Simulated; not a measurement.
# CoCr, PBE: a self-consistent calculation at fixed positions

Program: an electronic-structure code (development build), plane waves with its own PAW datasets. The cell is a known structure type with other elements put in, at an estimated volume. It was generated, and needn't be a real material.

## Input

Lengths are in Å, energies in eV and positions fractional. Keys for the starting density, mixing and convergence are left out.

```yaml
crystal:
  lattice:
    - [2.81425295, 0.0, 0.0]
    - [0.0, 2.81425295, 0.0]
    - [0.0, 0.0, 2.81425295]
  atoms:
    - { symbol: Co, position: [0.0, 0.0, 0.0], spin: 2.36, spin_axis: [0.0, 0.0, 1.0] }
    - { symbol: Cr, position: [0.5, 0.5, 0.5], spin: 2.36, spin_axis: [0.86603, 0.0, 0.5] }
kpoints:
  mp_grid: { grid: [6, 6, 6], shift: [0.5, 0.5, 0.5] }
magnetization:
  noncollinear: true
  spin_orbit: false
scf:
  occupations: { method: cold, width: 0.2934 }
hamiltonian:
  pseudopotentials: { kind: paw }
  xc: pbe
basis:
  ecutwfc: 420
```

## Result

The moments were held by a constraint that the input above leaves out: spin_locking {"lock_directions": true}.

- Free energy: -8503.4634 eV per cell, -4251.7317 eV per atom (its zero depends on the PAW datasets)
- Energy extrapolated to zero smearing: -8503.4704 eV per cell
- Valence electrons: 31
- k-points at the start of the run: 10
- Spin: spinor wavefunctions
- Total spin moment of the cell: about (1.4, 0.0, 2.1) μB

Electrons near each atom are the smooth valence density's integral over a sphere (radii in Å: Co 1.39, Cr 1.40). The spheres may overlap, only waves up to 11 Å⁻¹ are summed, and the values aren't ionic charges. The spin moments are the program's own, under a smooth weight round each atom that overlaps its neighbours', so an atom can show some of a neighbour's spin and they needn't add up to the total.

| Atom | Electrons | Spin moment (x, y, z), μB |
|---|---|---|
| Co 1 | 17.15 | 0.09, 0.00, 1.30 |
| Cr 2 | 13.89 | 1.29, 0.00, 0.77 |

Long-wave Fourier components of the smooth valence density, as the integral over the cell of the density times exp(-iG·r), in electrons:

| h k l | d, Å | Re | Im |
|---|---|---|---|
| 0 0 1 | 2.814 | 3.19 | 0.00 |
| 0 1 0 | 2.814 | 3.19 | 0.00 |
| 1 0 0 | 2.814 | 3.19 | 0.00 |
| 0 1 1 | 1.990 | 16.0 | 0.00 |
| 0 1 -1 | 1.990 | 16.0 | 0.00 |
| 1 0 1 | 1.990 | 16.0 | 0.00 |
| 1 0 -1 | 1.990 | 16.0 | 0.00 |
| 1 1 0 | 1.990 | 16.0 | 0.00 |
| 1 -1 0 | 1.990 | 16.0 | 0.00 |
| 1 1 1 | 1.625 | 2.69 | 0.00 |
| 1 1 -1 | 1.625 | 2.69 | 0.00 |
| 1 -1 1 | 1.625 | 2.69 | 0.00 |
| 1 -1 -1 | 1.625 | 2.69 | 0.00 |
| 0 0 2 | 1.407 | 10.5 | 0.00 |
